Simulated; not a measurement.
# SbO6Ba2Zn, PBE: a self-consistent calculation at fixed positions

Program: an electronic-structure code (development build), plane waves with its own PAW datasets. The cell is a known structure type with other elements put in, then strained and with its atoms displaced. It was generated, and needn't be a real material.

## Input

Lengths are in Å, energies in eV and positions fractional. Keys for the starting density, mixing and convergence are left out.

```yaml
crystal:
  lattice:
    - [-0.094932, 4.359621, 4.192018]
    - [4.192374, -0.071684, 4.16877]
    - [4.280078, 4.424078, -0.159389]
  atoms:
    - { symbol: Sb, position: [0.50598, 0.507673, 0.505679] }
    - { symbol: O, position: [0.727964, 0.255204, 0.254069] }
    - { symbol: O, position: [0.278558, 0.750902, 0.241122] }
    - { symbol: O, position: [0.243276, 0.749441, 0.779801] }
    - { symbol: O, position: [0.734706, 0.239176, 0.764317] }
    - { symbol: O, position: [0.220435, 0.248844, 0.755582] }
    - { symbol: O, position: [0.755946, 0.781985, 0.25224] }
    - { symbol: Ba, position: [0.253732, 0.24095, 0.26009] }
    - { symbol: Ba, position: [0.73962, 0.755011, 0.752549] }
    - { symbol: Zn, position: [0.017671, 0.008071, 0.002732] }
kpoints:
  mp_grid: { grid: [4, 4, 4], shift: [0.5, 0.5, 0.5] }
magnetization:
  spin_polarized: false
scf:
  occupations: { method: gaussian, width: 0.2122 }
  lower_state_search: "off"
hamiltonian:
  pseudopotentials: { kind: paw }
  xc: pbe
basis:
  ecutwfc: 420
```

## Result

- Free energy: -25109.6603 eV per cell, -2510.9660 eV per atom (its zero depends on the PAW datasets)
- Energy extrapolated to zero smearing: -25109.5764 eV per cell
- Valence electrons: 83
- k-points at the start of the run: 32
- Spin: not polarised

Electrons near each atom are the smooth valence density's integral over a sphere (radii in Å: Sb 1.40, O 0.95, Ba 1.40, Zn 1.40). The spheres may overlap, only waves up to 11 Å⁻¹ are summed, and the values aren't ionic charges.

| Atom | Electrons |
|---|---|
| Sb 1 | 12.99 |
| O 2 | 5.54 |
| O 3 | 5.54 |
| O 4 | 5.54 |
| O 5 | 5.52 |
| O 6 | 5.55 |
| O 7 | 5.53 |
| Ba 8 | 7.33 |
| Ba 9 | 7.33 |
| Zn 10 | 11.52 |

Long-wave Fourier components of the smooth valence density, as its integral over the cell times exp(-iG·r), in electrons:

| h k l | d, Å | Re | Im |
|---|---|---|---|
| 0 0 1 | 5.112 | -0.09 | 0.15 |
| 1 0 0 | 5.013 | -3.03 | -0.60 |
| 0 1 0 | 4.970 | 0.36 | -0.04 |
| 1 1 1 | 4.863 | 1.06 | -0.52 |
| 1 0 1 | 4.426 | 19.8 | -0.86 |
| 0 1 1 | 4.281 | 19.9 | -1.12 |
| 1 1 0 | 4.256 | 19.9 | -1.95 |
| 0 1 -1 | 3.117 | 15.5 | 1.05 |
| 1 0 -1 | 3.085 | 15.4 | -3.31 |
| 1 -1 0 | 3.081 | 15.3 | 0.90 |
| 1 1 2 | 3.073 | 15.0 | -2.37 |
| 2 1 1 | 3.021 | 15.1 | -2.80 |
| 1 2 1 | 2.955 | 14.7 | -1.66 |
| 1 0 2 | 2.684 | 1.27 | -0.51 |

This state isn't known to be the ground state.
